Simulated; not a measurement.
# V4Ga4Mg2, r2SCAN: a self-consistent calculation at fixed positions

Program: an electronic-structure code (development build), plane waves with its own PAW datasets. The cell is a known structure type with other elements put in, then strained and with its atoms displaced. It was generated, and needn't be a real material.

## Input

Lengths are in Å, energies in eV and positions fractional. Keys for the starting density, mixing and convergence are left out.

```yaml
crystal:
  lattice:
    - [6.883581, 0.009869, -0.050408]
    - [0.009869, 6.807513, 0.020927]
    - [-0.027582, 0.011451, 3.745638]
  atoms:
    - { symbol: V, position: [0.179419, 0.673338, 0.502183] }
    - { symbol: V, position: [0.333521, 0.174793, 0.505131] }
    - { symbol: V, position: [0.826332, 0.327812, 0.518054] }
    - { symbol: V, position: [0.67497, 0.820285, 0.504619] }
    - { symbol: Ga, position: [0.374044, 0.876027, 0.984073] }
    - { symbol: Ga, position: [0.132703, 0.36944, 0.007285] }
    - { symbol: Ga, position: [0.617257, 0.12972, 0.989637] }
    - { symbol: Ga, position: [0.879122, 0.619527, 0.010651] }
    - { symbol: Mg, position: [0.006356, 0.999342, 0.999443] }
    - { symbol: Mg, position: [0.501518, 0.499894, 0.998195] }
kpoints:
  mp_grid: { grid: [3, 3, 5], shift: [0.0, 0.0, 0.5] }
magnetization:
  spin_polarized: false
scf:
  occupations: { method: fermi_dirac }
  lower_state_search: "off"
hamiltonian:
  pseudopotentials: { kind: paw }
  xc: r2scan
basis:
  ecutwfc: 500
```

## Result

- Free energy: -30680.6810 eV per cell, -3068.0681 eV per atom (its zero depends on the PAW datasets)
- Energy extrapolated to zero smearing: -30680.4259 eV per cell
- Valence electrons: 124
- k-points at the start of the run: 23
- Spin: not polarised

Electrons near each atom are the smooth valence density's integral over a sphere (radii in Å: V 1.40, Ga 1.40, Mg 1.40). The spheres may overlap, only waves up to 11 Å⁻¹ are summed, and the values aren't ionic charges.

| Atom | Electrons |
|---|---|
| V 1 | 11.80 |
| V 2 | 11.86 |
| V 3 | 11.79 |
| V 4 | 11.76 |
| Ga 5 | 12.33 |
| Ga 6 | 12.30 |
| Ga 7 | 12.31 |
| Ga 8 | 12.31 |
| Mg 9 | 9.02 |
| Mg 10 | 9.07 |

Long-wave Fourier components of the smooth valence density, as its integral over the cell times exp(-iG·r), in electrons:

| h k l | d, Å | Re | Im |
|---|---|---|---|
| 1 0 0 | 6.883 | -1.33 | -1.27 |
| 0 1 0 | 6.807 | -0.79 | -0.66 |
| 1 1 0 | 4.847 | -14.4 | -0.36 |
| 1 -1 0 | 4.833 | -14.0 | -1.72 |
| 0 0 1 | 3.745 | 18.0 | 2.47 |
| 2 0 0 | 3.442 | -5.39 | 0.26 |
| 0 2 0 | 3.404 | -6.67 | -0.18 |
| 1 0 -1 | 3.310 | 0.57 | 0.60 |
| 0 1 1 | 3.290 | 0.95 | 0.63 |
| 0 1 -1 | 3.273 | -0.45 | -2.44 |
| 1 0 1 | 3.270 | -0.21 | -2.81 |
| 2 1 0 | 3.075 | -0.20 | -1.37 |
| 2 -1 0 | 3.068 | 3.21 | 0.47 |
| 1 2 0 | 3.055 | 2.87 | 0.54 |

This state isn't known to be the ground state.
